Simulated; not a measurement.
# FeNi, r2SCAN: a self-consistent calculation at fixed positions

Program: an electronic-structure code (development build), plane waves with its own PAW datasets. The cell matches entry 9010017 of the Crystallography Open Database, at 0.996 times its volume per atom.

## Input

Lengths are in Å, energies in eV and positions fractional. Keys for the starting density, mixing and convergence are left out.

```yaml
crystal:
  lattice:
    - [2.529759, 0.0, 0.0]
    - [0.0, 2.529759, 0.0]
    - [0.0, 0.0, 3.577417]
  atoms:
    - { symbol: Fe, position: [0.0, 0.0, 0.0] }
    - { symbol: Ni, position: [0.5, 0.5, 0.5] }
kpoints:
  mp_grid: { grid: [7, 7, 5], shift: [0.0, 0.0, 0.5] }
magnetization:
  spin_polarized: false
scf:
  occupations: { method: fermi_dirac }
  lower_state_search: "off"
hamiltonian:
  pseudopotentials: { kind: paw }
  xc: r2scan
basis:
  ecutwfc: 500
```

## Result

- Free energy: -10329.9720 eV per cell, -5164.9860 eV per atom (its zero depends on the PAW datasets)
- Energy extrapolated to zero smearing: -10329.9030 eV per cell
- Valence electrons: 34
- k-points at the start of the run: 30
- Spin: not polarised

Electrons near each atom are the smooth valence density's integral over a sphere (radii in Å: Fe 1.40, Ni 1.38). The spheres may overlap, only waves up to 11 Å⁻¹ are summed, and the values aren't ionic charges.

| Atom | Electrons |
|---|---|
| Fe 1 | 15.90 |
| Ni 2 | 17.90 |

Long-wave Fourier components of the smooth valence density, as its integral over the cell times exp(-iG·r), in electrons:

| h k l | d, Å | Re | Im |
|---|---|---|---|
| 0 0 1 | 3.577 | -2.16 | 0.00 |
| 0 1 0 | 2.530 | -2.17 | 0.00 |
| 1 0 0 | 2.530 | -2.17 | 0.00 |
| 0 1 1 | 2.066 | 19.3 | 0.00 |
| 0 1 -1 | 2.066 | 19.3 | 0.00 |
| 1 0 1 | 2.066 | 19.3 | 0.00 |
| 1 0 -1 | 2.066 | 19.3 | 0.00 |
| 1 1 0 | 1.789 | 16.9 | 0.00 |
| 1 -1 0 | 1.789 | 16.9 | 0.00 |
| 0 0 2 | 1.789 | 16.9 | 0.00 |
| 1 1 1 | 1.600 | -1.95 | 0.00 |
| 1 1 -1 | 1.600 | -1.95 | 0.00 |
| 1 -1 1 | 1.600 | -1.95 | 0.00 |
| 1 -1 -1 | 1.600 | -1.95 | 0.00 |

This state isn't known to be the ground state.
